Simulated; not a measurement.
# NdBi2O4Cl, r2SCAN: a self-consistent calculation at fixed positions

Program: an electronic-structure code (development build), plane waves with its own PAW datasets. The cell is a slab in vacuum. It was generated, and needn't be a real material.

## Input

Lengths are in Å, energies in eV and positions fractional. Keys for the starting density, mixing and convergence are left out.

```yaml
crystal:
  lattice:
    - [3.842437, 0.0, 0.0]
    - [0.225912, 8.852834, 0.0]
    - [0.0, 0.0, 15.069254]
  atoms:
    - { symbol: Nd, position: [0.99259, 0.005444, 0.067759] }
    - { symbol: Bi, position: [0.482641, 0.724566, 0.187257] }
    - { symbol: Bi, position: [0.473704, 0.296027, 0.191958] }
    - { symbol: O, position: [0.964655, 0.839161, 0.188963] }
    - { symbol: O, position: [0.488112, 0.83707, 0.064921] }
    - { symbol: O, position: [0.988923, 0.17577, 0.192189] }
    - { symbol: O, position: [0.495652, 0.175512, 0.06392] }
    - { symbol: Cl, position: [0.980223, 0.507892, 0.05796] }
kpoints:
  mp_grid: { grid: [5, 2, 1], shift: [0.5, 0.0, 0.0] }
magnetization:
  spin_polarized: false
scf:
  occupations: { method: fermi_dirac, width: 0.0523 }
  lower_state_search: standard
hamiltonian:
  pseudopotentials: { kind: paw }
  xc: r2scan
basis:
  ecutwfc: 500
```

## Result

- Free energy: -35524.8413 eV per cell, -4440.6052 eV per atom (its zero depends on the PAW datasets)
- Energy extrapolated to zero smearing: -35524.7713 eV per cell
- Valence electrons: 75
- k-points at the start of the run: 6
- Spin: not polarised

Electrons near each atom are the smooth valence density's integral over a sphere (radii in Å: Nd 1.40, Bi 1.40, O 0.95, Cl 1.28). The spheres may overlap, only waves up to 11 Å⁻¹ are summed, and the values aren't ionic charges.

| Atom | Electrons |
|---|---|
| Nd 1 | 11.46 |
| Bi 2 | 12.77 |
| Bi 3 | 12.67 |
| O 4 | 5.70 |
| O 5 | 5.66 |
| O 6 | 5.67 |
| O 7 | 5.61 |
| Cl 8 | 6.11 |

Long-wave Fourier components of the smooth valence density, as its integral over the cell times exp(-iG·r), in electrons:

| h k l | d, Å | Re | Im |
|---|---|---|---|
| 0 0 1 | 15.069 | 44.9 | -50.7 |
| 0 1 0 | 8.853 | 11.3 | -0.21 |
| 0 1 1 | 7.633 | 9.71 | -4.79 |
| 0 1 -1 | 7.633 | 10.1 | 5.16 |
| 0 0 2 | 7.535 | -6.77 | -47.8 |
| 0 1 2 | 5.738 | 6.70 | -8.10 |
| 0 1 -2 | 5.738 | 5.69 | 8.74 |
| 0 0 3 | 5.023 | -21.1 | -10.8 |
| 0 2 0 | 4.426 | -15.7 | 2.26 |
| 0 1 3 | 4.369 | 2.45 | -9.82 |
| 0 1 -3 | 4.369 | 0.85 | 8.41 |
| 0 2 1 | 4.247 | 1.29 | 19.2 |
| 0 2 -1 | 4.247 | -3.65 | -18.4 |
| 1 0 0 | 3.841 | -6.24 | -0.70 |

This state isn't known to be the ground state.
